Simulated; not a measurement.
# P4W2, PBEsol with spin-orbit coupling: a self-consistent calculation at fixed positions

Program: an electronic-structure code (development build), plane waves with its own PAW datasets. The cell is strained, with displaced atoms. It was generated, and needn't be a real material.

## Input

Lengths are in Å, energies in eV and positions fractional. Keys for the starting density, mixing and convergence are left out.

```yaml
crystal:
  lattice:
    - [-0.017056, 3.060771, 0.065929]
    - [4.338046, -1.553267, 0.034215]
    - [-0.711051, 1.398146, -6.568648]
  atoms:
    - { symbol: P, position: [0.147866, 0.290675, 0.97023] }
    - { symbol: P, position: [0.860793, 0.768039, 0.011399] }
    - { symbol: P, position: [0.658213, 0.845074, 0.578458] }
    - { symbol: P, position: [0.40821, 0.282142, 0.434559] }
    - { symbol: W, position: [0.842528, 0.370346, 0.707852], spin: 1, spin_axis: [-0.10529, 0.20703, -0.97265] }
    - { symbol: W, position: [0.16078, 0.646497, 0.26639], spin: 1, spin_axis: [-0.10529, 0.20703, -0.97265] }
kpoints:
  mp_grid: { grid: [6, 4, 3], shift: [0.0, 0.0, 0.0] }
magnetization:
  noncollinear: true
  spin_orbit: true
scf:
  occupations: { method: fermi_dirac }
hamiltonian:
  pseudopotentials: { kind: paw_fr }
  xc: pbesol
basis:
  ecutwfc: 420
```

## Result

- Free energy: -23522.3287 eV per cell, -3920.3881 eV per atom (its zero depends on the PAW datasets)
- Energy extrapolated to zero smearing: -23522.2833 eV per cell
- Valence electrons: 48
- k-points at the start of the run: 72
- Spin: spinor wavefunctions, with every site's spin moment under 0.01 μB

Electrons near each atom are the smooth valence density's integral over a sphere (radii in Å: P 1.39, W 1.40). The spheres may overlap, only waves up to 11 Å⁻¹ are summed, and the values aren't ionic charges.

| Atom | Electrons |
|---|---|
| P 1 | 5.22 |
| P 2 | 5.08 |
| P 3 | 4.87 |
| P 4 | 5.12 |
| W 5 | 13.10 |
| W 6 | 12.85 |

Long-wave Fourier components of the smooth valence density, as its integral over the cell times exp(-iG·r), in electrons:

| h k l | d, Å | Re | Im |
|---|---|---|---|
| 0 0 1 | 6.585 | -3.64 | 0.39 |
| 0 1 0 | 4.298 | -12.2 | 0.23 |
| 0 1 -1 | 3.818 | -11.4 | 1.39 |
| 0 1 1 | 3.414 | 12.4 | 1.58 |
| 0 0 2 | 3.293 | -8.44 | -2.23 |
| 1 0 0 | 2.850 | 7.35 | 0.34 |
| 1 -1 1 | 2.829 | 3.54 | 0.54 |
| 1 -1 0 | 2.828 | -9.77 | 0.11 |
| 0 1 -2 | 2.782 | 8.78 | -1.63 |
| 1 0 1 | 2.756 | -9.32 | -1.05 |
| 1 0 -1 | 2.494 | 11.5 | -1.22 |
| 0 1 2 | 2.473 | 5.67 | -0.42 |
| 1 -1 2 | 2.418 | 12.3 | 2.46 |
| 1 -1 -1 | 2.416 | 1.82 | 0.10 |

This state isn't known to be the ground state.
